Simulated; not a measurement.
# K2SnCl6, PBE: a self-consistent calculation at fixed positions

Program: an electronic-structure code (development build), plane waves with its own PAW datasets. The cell is a slab in vacuum. It was generated, and needn't be a real material.

## Input

Lengths are in Å, energies in eV and positions fractional. Keys for the starting density, mixing and convergence are left out.

```yaml
crystal:
  lattice:
    - [7.143971, 0.0, 0.0]
    - [3.774214, -6.117556, 0.0]
    - [0.0, 0.0, 17.58479]
  atoms:
    - { symbol: K, position: [0.264957, 0.324456, 0.044588] }
    - { symbol: K, position: [0.964253, 0.936131, 0.217861] }
    - { symbol: Sn, position: [0.307919, 0.245839, 0.299444] }
    - { symbol: Cl, position: [0.277674, 0.841428, 0.050275] }
    - { symbol: Cl, position: [0.802156, 0.266863, 0.040597] }
    - { symbol: Cl, position: [0.956856, 0.453672, 0.211783] }
    - { symbol: Cl, position: [0.454773, 0.963311, 0.209075] }
    - { symbol: Cl, position: [0.421827, 0.471107, 0.200312] }
    - { symbol: Cl, position: [0.814626, 0.779311, 0.028273] }
kpoints:
  mp_grid: { grid: [3, 3, 1], shift: [0.5, 0.5, 0.0] }
magnetization:
  spin_polarized: false
scf:
  occupations: { method: fermi_dirac }
  lower_state_search: "off"
hamiltonian:
  pseudopotentials: { kind: paw }
  xc: pbe
basis:
  ecutwfc: 420
```

## Result

- Free energy: -15584.6262 eV per cell, -1731.6251 eV per atom (its zero depends on the PAW datasets)
- Energy extrapolated to zero smearing: -15584.4705 eV per cell
- Valence electrons: 74
- k-points at the start of the run: 5
- Spin: not polarised

Electrons near each atom are the smooth valence density's integral over a sphere (radii in Å: K 1.40, Sn 1.40, Cl 1.28). The spheres may overlap, only waves up to 11 Å⁻¹ are summed, and the values aren't ionic charges.

| Atom | Electrons |
|---|---|
| K 1 | 7.78 |
| K 2 | 7.77 |
| Sn 3 | 12.09 |
| Cl 4 | 5.96 |
| Cl 5 | 5.94 |
| Cl 6 | 6.14 |
| Cl 7 | 6.22 |
| Cl 8 | 6.13 |
| Cl 9 | 5.98 |

Long-wave Fourier components of the smooth valence density, as its integral over the cell times exp(-iG·r), in electrons:

| h k l | d, Å | Re | Im |
|---|---|---|---|
| 0 0 1 | 17.585 | 31.6 | -48.9 |
| 0 0 2 | 8.792 | -10.7 | -19.5 |
| 1 1 0 | 6.258 | -12.3 | 6.51 |
| 0 1 0 | 6.118 | 1.47 | -11.9 |
| 1 0 0 | 6.080 | 0.27 | -14.3 |
| 1 1 1 | 5.895 | 7.34 | 10.2 |
| 1 1 -1 | 5.895 | -3.23 | -9.99 |
| 0 0 3 | 5.862 | 9.91 | 7.96 |
| 0 1 1 | 5.778 | -10.4 | 1.02 |
| 0 1 -1 | 5.778 | 10.4 | 3.56 |
| 1 0 1 | 5.746 | -9.33 | 2.62 |
| 1 0 -1 | 5.746 | 16.5 | -0.51 |
| 1 1 2 | 5.098 | 5.11 | -9.98 |
| 1 1 -2 | 5.098 | 8.02 | 2.90 |

This state isn't known to be the ground state.
